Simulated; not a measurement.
# K2SbAl2O7, r2SCAN: a self-consistent calculation at fixed positions

Program: an electronic-structure code (development build), plane waves with its own PAW datasets. The cell is a crystal's, with a point defect. It was generated, and needn't be a real material.

## Input

Lengths are in Å, energies in eV and positions fractional. Keys for the starting density, mixing and convergence are left out.

```yaml
crystal:
  lattice:
    - [5.591867, -0.00058, -0.002314]
    - [-2.796436, 4.831566, 0.005791]
    - [-0.003305, 0.007642, 7.97852]
  atoms:
    - { symbol: K, position: [0.341654, 0.660001, 0.598072] }
    - { symbol: K, position: [0.661442, 0.327402, 0.415286] }
    - { symbol: Sb, position: [0.677063, 0.347755, 0.848004] }
    - { symbol: Al, position: [0.991369, 0.009099, 0.2093] }
    - { symbol: Al, position: [0.014742, 0.00628, 0.793983] }
    - { symbol: O, position: [0.182951, 0.826113, 0.272555] }
    - { symbol: O, position: [0.158082, 0.337894, 0.281749] }
    - { symbol: O, position: [0.660647, 0.834237, 0.291895] }
    - { symbol: O, position: [0.820662, 0.158026, 0.70799] }
    - { symbol: O, position: [0.347047, 0.160077, 0.717269] }
    - { symbol: O, position: [0.829665, 0.661508, 0.720971] }
    - { symbol: O, position: [0.99369, 0.993243, 0.009044] }
kpoints:
  mp_grid: { grid: [4, 4, 3], shift: [0.0, 0.0, 0.5] }
magnetization:
  spin_polarized: false
scf:
  occupations: { method: fermi_dirac, width: 0.1049 }
  lower_state_search: "off"
hamiltonian:
  pseudopotentials: { kind: paw }
  xc: r2scan
basis:
  ecutwfc: 500
```

## Result

- Free energy: -14646.4315 eV per cell, -1220.5360 eV per atom (its zero depends on the PAW datasets)
- Energy extrapolated to zero smearing: -14646.2419 eV per cell
- Valence electrons: 81
- k-points at the start of the run: 26
- Spin: not polarised

Electrons near each atom are the smooth valence density's integral over a sphere (radii in Å: K 1.40, Sb 1.40, Al 1.40, O 0.95). The spheres may overlap, only waves up to 11 Å⁻¹ are summed, and the values aren't ionic charges.

| Atom | Electrons |
|---|---|
| K 1 | 7.84 |
| K 2 | 7.84 |
| Sb 3 | 13.79 |
| Al 4 | 5.09 |
| Al 5 | 4.51 |
| O 6 | 5.39 |
| O 7 | 5.52 |
| O 8 | 5.49 |
| O 9 | 5.79 |
| O 10 | 5.87 |
| O 11 | 5.91 |
| O 12 | 5.89 |

Long-wave Fourier components of the smooth valence density, as its integral over the cell times exp(-iG·r), in electrons:

| h k l | d, Å | Re | Im |
|---|---|---|---|
| 0 0 1 | 7.979 | -5.91 | 11.1 |
| 1 -1 0 | 4.840 | -0.08 | -9.44 |
| 1 0 0 | 4.839 | 0.01 | 11.1 |
| 0 1 0 | 4.831 | 0.27 | -9.39 |
| 1 -1 -1 | 4.141 | -4.80 | -2.64 |
| 1 0 1 | 4.138 | -3.33 | -0.23 |
| 1 0 -1 | 4.137 | 19.9 | 9.73 |
| 0 1 1 | 4.136 | 16.4 | -9.37 |
| 1 -1 1 | 4.135 | 18.9 | -10.3 |
| 0 1 -1 | 4.129 | -3.71 | 1.00 |
| 0 0 2 | 3.989 | -23.1 | 8.30 |
| 1 -1 -2 | 3.081 | -11.5 | 6.29 |
| 0 1 2 | 3.079 | 10.8 | -4.03 |
| 1 0 2 | 3.079 | -13.3 | -5.87 |

This state isn't known to be the ground state.
